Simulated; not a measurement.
# Zn2P2O6, PBE: a self-consistent calculation at fixed positions

Program: an electronic-structure code (development build), plane waves with its own PAW datasets. The cell is a known structure type with other elements put in, at an estimated volume. It was generated, and needn't be a real material.

## Input

Lengths are in Å, energies in eV and positions fractional. Keys for the starting density, mixing and convergence are left out.

```yaml
crystal:
  lattice:
    - [4.967202, 0.0, 0.0]
    - [-2.483601, 4.301731, 0.0]
    - [-2.483601, 1.43391, 5.346756]
  atoms:
    - { symbol: Zn, position: [0.0, 0.0, 0.0] }
    - { symbol: Zn, position: [0.5, 0.5, 0.5] }
    - { symbol: P, position: [0.25, 0.75, 0.75] }
    - { symbol: P, position: [0.75, 0.25, 0.25] }
    - { symbol: O, position: [0.5264, 0.75, 0.75] }
    - { symbol: O, position: [0.25, 0.0264, 0.75] }
    - { symbol: O, position: [0.9736, 0.4736, 0.75] }
    - { symbol: O, position: [0.4736, 0.25, 0.25] }
    - { symbol: O, position: [0.75, 0.9736, 0.25] }
    - { symbol: O, position: [0.0264, 0.5264, 0.25] }
kpoints:
  mp_grid: { grid: [4, 4, 4], shift: [0.0, 0.0, 0.5] }
magnetization:
  spin_polarized: false
scf:
  occupations: { method: fermi_dirac }
  lower_state_search: "off"
hamiltonian:
  pseudopotentials: { kind: paw }
  xc: pbe
basis:
  ecutwfc: 420
```

## Result

- Free energy: -11547.2776 eV per cell, -1154.7278 eV per atom (its zero depends on the PAW datasets)
- Energy extrapolated to zero smearing: -11547.2309 eV per cell
- Valence electrons: 70
- k-points at the start of the run: 10
- Spin: not polarised

Electrons near each atom are the smooth valence density's integral over a sphere (radii in Å: Zn 1.40, P 1.39, O 0.95). The spheres may overlap, only waves up to 11 Å⁻¹ are summed, and the values aren't ionic charges.

| Atom | Electrons |
|---|---|
| Zn 1 | 11.07 |
| Zn 2 | 11.07 |
| P 3 | 11.22 |
| P 4 | 11.22 |
| O 5 | 6.05 |
| O 6 | 6.05 |
| O 7 | 6.05 |
| O 8 | 6.05 |
| O 9 | 6.05 |
| O 10 | 6.05 |

Long-wave Fourier components of the smooth valence density, as its integral over the cell times exp(-iG·r), in electrons:

| h k l | d, Å | Re | Im |
|---|---|---|---|
| 0 1 1 | 3.791 | 7.19 | 0.00 |
| 1 0 -1 | 3.791 | 7.19 | 0.00 |
| 1 -1 0 | 3.791 | 7.19 | 0.00 |
| 0 1 -1 | 2.933 | 25.6 | 0.00 |
| 1 0 1 | 2.933 | 25.6 | 0.00 |
| 1 -1 -2 | 2.933 | 25.6 | 0.00 |
| 0 0 2 | 2.673 | -11.7 | 0.00 |
| 1 1 0 | 2.484 | 7.02 | 0.00 |
| 1 -2 -1 | 2.484 | 7.02 | 0.00 |
| 2 -1 -1 | 2.484 | 7.02 | 0.00 |
| 1 1 -1 | 2.252 | -16.3 | 0.00 |
| 1 -2 0 | 2.252 | 16.3 | 0.00 |
| 1 1 1 | 2.252 | 16.3 | 0.00 |
| 1 -2 -2 | 2.252 | -16.3 | 0.00 |

This state isn't known to be the ground state.
